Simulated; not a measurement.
# WSr2O6Co, PBE +U: a self-consistent calculation at fixed positions

Program: an electronic-structure code (development build), plane waves with its own PAW datasets. The cell is strained, with displaced atoms. It was generated, and needn't be a real material.

## Input

Lengths are in Å, energies in eV and positions fractional. Keys for the starting density, mixing and convergence are left out.

```yaml
crystal:
  lattice:
    - [-0.014051, 3.897443, 3.937986]
    - [3.932754, -0.013597, 3.937531]
    - [3.926756, 3.89099, -0.007599]
  atoms:
    - { symbol: W, position: [0.998812, 0.987802, 0.996412] }
    - { symbol: Sr, position: [0.253891, 0.232509, 0.252668] }
    - { symbol: Sr, position: [0.744294, 0.745556, 0.757696] }
    - { symbol: O, position: [0.760451, 0.233593, 0.257975] }
    - { symbol: O, position: [0.227959, 0.775383, 0.256526] }
    - { symbol: O, position: [0.272131, 0.741272, 0.746283] }
    - { symbol: O, position: [0.749082, 0.263953, 0.734563] }
    - { symbol: O, position: [0.216772, 0.25314, 0.775048] }
    - { symbol: O, position: [0.743447, 0.763378, 0.251491] }
    - { symbol: Co, position: [0.503255, 0.507375, 0.512948] }
kpoints:
  mp_grid: { grid: [4, 4, 4], shift: [0.0, 0.5, 0.5] }
magnetization:
  spin_polarized: true
scf:
  occupations: { method: fermi_dirac }
hamiltonian:
  pseudopotentials: { kind: paw }
  xc: pbe
  hubbard:
    projectors: all-electron-ortho-atomic
    sites:
      - { species: Co, l: d, u_eff: 2.96 }
      - { species: W, l: d, u_eff: 2.94 }
basis:
  ecutwfc: 420
```

## Result

- Free energy: -26006.9045 eV per cell, -2600.6905 eV per atom (its zero depends on the PAW datasets)
- Energy extrapolated to zero smearing: -26006.9039 eV per cell
- Valence electrons: 87
- k-points at the start of the run: 32
- Spin: collinear
- Total spin moment of the cell: about 3.0 μB

Electrons near each atom are the smooth valence density's integral over a sphere (radii in Å: W 1.40, Sr 1.40, O 0.95, Co 1.39). The spheres may overlap, only waves up to 11 Å⁻¹ are summed, and the values aren't ionic charges. The spin moments are the program's own, from other spheres that don't overlap.

| Atom | Electrons | Spin moment, μB |
|---|---|---|
| W 1 | 13.34 | 0.02 |
| Sr 2 | 8.05 | 0.00 |
| Sr 3 | 8.05 | 0.00 |
| O 4 | 5.73 | 0.04 |
| O 5 | 5.76 | 0.04 |
| O 6 | 5.79 | 0.05 |
| O 7 | 5.78 | 0.06 |
| O 8 | 5.76 | 0.04 |
| O 9 | 5.79 | 0.04 |
| Co 10 | 17.38 | 2.41 |

Long-wave Fourier components of the smooth valence density, as its integral over the cell times exp(-iG·r), in electrons:

| h k l | d, Å | Re | Im |
|---|---|---|---|
| 1 0 0 | 4.542 | -3.74 | 0.59 |
| 0 1 0 | 4.541 | -3.00 | 1.33 |
| 0 0 1 | 4.532 | -4.64 | 1.28 |
| 1 1 1 | 4.520 | -4.51 | 3.07 |
| 1 1 0 | 3.942 | 21.2 | -2.60 |
| 0 1 1 | 3.937 | 20.8 | -4.37 |
| 1 0 1 | 3.901 | 21.0 | -2.60 |
| 1 0 -1 | 2.788 | 18.6 | 0.33 |
| 1 2 1 | 2.783 | 17.8 | -1.27 |
| 1 -1 0 | 2.778 | 18.5 | 0.72 |
| 0 1 -1 | 2.775 | 18.3 | 3.46 |
| 2 1 1 | 2.770 | 18.1 | -3.46 |
| 1 1 2 | 2.764 | 17.8 | -2.21 |
| 1 -1 -1 | 2.377 | -2.54 | -1.28 |

This state isn't known to be the ground state.
